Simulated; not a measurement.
# Lu2N, HSE06: a self-consistent calculation at fixed positions

Program: an electronic-structure code (development build), plane waves with its own PAW datasets. The system is an isolated atom, molecule or cluster in a periodic box.

## Input

Lengths are in Å, energies in eV and positions fractional. Keys for the starting density, mixing and convergence are left out.

```yaml
crystal:
  lattice:
    - [10.199776, 0.0, 0.0]
    - [0.0, 10.881465, 0.0]
    - [0.0, 0.0, 9.147866]
  atoms:
    - { symbol: Lu, position: [0.478846174, 0.498029575, 0.386469437] }
    - { symbol: "N", position: [0.346612572, 0.675101573, 0.420438559] }
    - { symbol: Lu, position: [0.653387428, 0.324898427, 0.613530563] }
kpoints:
  mp_grid: { grid: [1, 1, 1], shift: [0, 0, 0] }
magnetization:
  spin_polarized: false
scf:
  occupations: { method: fermi_dirac }
hamiltonian:
  pseudopotentials: { kind: paw }
  xc: hse06
basis:
  ecutwfc: 420
```

## Result

- Free energy: -29837.0774 eV per cell, -9945.6925 eV per atom (its zero depends on the PAW datasets)
- Valence electrons: 55
- k-points at the start of the run: 1
- Spin: not polarised

Electrons near each atom are the smooth valence density's integral over a sphere (radii in Å: Lu 1.40, N 1.02). The spheres may overlap, only waves up to 11 Å⁻¹ are summed, and the values aren't ionic charges.

| Atom | Electrons |
|---|---|
| Lu 1 | 22.73 |
| N 2 | 4.31 |
| Lu 3 | 22.58 |

Long-wave Fourier components of the smooth valence density, as its integral over the cell times exp(-iG·r), in electrons:

| h k l | d, Å | Re | Im |
|---|---|---|---|
| 0 1 0 | 10.882 | -36.9 | -16.7 |
| 1 0 0 | 10.200 | -40.0 | 11.9 |
| 0 0 1 | 9.148 | -40.2 | -2.46 |
| 1 1 0 | 7.442 | 50.4 | 5.72 |
| 1 -1 0 | 7.442 | 9.31 | -12.9 |
| 0 1 1 | 7.002 | 42.2 | 20.6 |
| 0 1 -1 | 7.002 | 11.8 | 2.48 |
| 1 0 1 | 6.810 | 13.2 | -0.65 |
| 1 0 -1 | 6.810 | 45.3 | -15.6 |
| 1 1 1 | 5.773 | -37.3 | -6.38 |
| 1 1 -1 | 5.773 | -36.8 | -1.80 |
| 1 -1 1 | 5.773 | 9.71 | -10.7 |
| 1 -1 -1 | 5.773 | -23.0 | 28.5 |
| 0 2 0 | 5.441 | 6.10 | 14.2 |

This state isn't known to be the ground state.
